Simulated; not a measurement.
# Ba4Fe2Hg5S4, PBE: a self-consistent calculation at fixed positions

Program: an electronic-structure code (development build), plane waves with its own PAW datasets. The cell is a known structure type with other elements put in, at an estimated volume. It was generated, and needn't be a real material.

## Input

Lengths are in Å, energies in eV and positions fractional. Keys for the starting density, mixing and convergence are left out.

```yaml
crystal:
  lattice:
    - [0.0, 0.0, 4.838341]
    - [6.492982, -6.492982, 2.419171]
    - [6.492982, 6.492982, -2.419171]
  atoms:
    - { symbol: Ba, position: [0.06079, 0.18722, 0.3088] }
    - { symbol: Ba, position: [0.24801, 0.6912, 0.18722] }
    - { symbol: Ba, position: [0.93921, 0.81278, 0.6912] }
    - { symbol: Ba, position: [0.75199, 0.3088, 0.81278] }
    - { symbol: Fe, position: [0.75, 0.5, 0.5] }
    - { symbol: Fe, position: [0.25, 0.5, 0.5] }
    - { symbol: Hg, position: [0.0, 0.0, 0.0] }
    - { symbol: Hg, position: [0.29706, 0.07223, 0.66635] }
    - { symbol: Hg, position: [0.36929, 0.33365, 0.07223] }
    - { symbol: Hg, position: [0.70294, 0.92777, 0.33365] }
    - { symbol: Hg, position: [0.63071, 0.66635, 0.92777] }
    - { symbol: S, position: [0.412, 0.6916, 0.5156] }
    - { symbol: S, position: [0.1036, 0.4844, 0.6916] }
    - { symbol: S, position: [0.588, 0.3084, 0.4844] }
    - { symbol: S, position: [0.8964, 0.5156, 0.3084] }
kpoints:
  mp_grid: { grid: [4, 2, 2], shift: [0.5, 0.0, 0.0] }
magnetization:
  spin_polarized: false
scf:
  occupations: { method: fermi_dirac }
  lower_state_search: "off"
hamiltonian:
  pseudopotentials: { kind: paw }
  xc: pbe
basis:
  ecutwfc: 420
```

## Result

- Free energy: -105445.2687 eV per cell, -7029.6846 eV per atom (its zero depends on the PAW datasets)
- Energy extrapolated to zero smearing: -105445.0794 eV per cell
- Valence electrons: 196
- k-points at the start of the run: 8
- Spin: not polarised

Electrons near each atom are the smooth valence density's integral over a sphere (radii in Å: Ba 1.40, Fe 1.40, Hg 1.40, S 1.32). The spheres may overlap, only waves up to 11 Å⁻¹ are summed, and the values aren't ionic charges.

| Atom | Electrons |
|---|---|
| Ba 1 | 7.41 |
| Ba 2 | 7.41 |
| Ba 3 | 7.41 |
| Ba 4 | 7.41 |
| Fe 5 | 16.70 |
| Fe 6 | 16.70 |
| Hg 7 | 18.57 |
| Hg 8 | 18.54 |
| Hg 9 | 18.54 |
| Hg 10 | 18.54 |
| Hg 11 | 18.54 |
| S 12 | 5.58 |
| S 13 | 5.58 |
| S 14 | 5.58 |
| S 15 | 5.58 |

Long-wave Fourier components of the smooth valence density, as its integral over the cell times exp(-iG·r), in electrons:

| h k l | d, Å | Re | Im |
|---|---|---|---|
| 0 1 0 | 9.182 | -11.4 | 0.00 |
| 0 0 1 | 9.182 | -11.4 | 0.00 |
| 0 1 1 | 6.493 | 18.2 | 0.00 |
| 0 1 -1 | 6.493 | 18.2 | 0.00 |
| 0 2 0 | 4.591 | 32.2 | 0.00 |
| 0 0 2 | 4.591 | 32.2 | 0.00 |
| 1 0 0 | 4.534 | -4.55 | 0.00 |
| 1 0 -1 | 4.534 | -4.55 | 0.00 |
| 1 1 0 | 4.534 | -4.55 | 0.00 |
| 1 1 -1 | 4.534 | -4.55 | 0.00 |
| 0 1 2 | 4.106 | -49.4 | 0.00 |
| 0 2 1 | 4.106 | -13.4 | 0.00 |
| 0 1 -2 | 4.106 | -13.4 | 0.00 |
| 0 2 -1 | 4.106 | -49.4 | 0.00 |

This state isn't known to be the ground state.
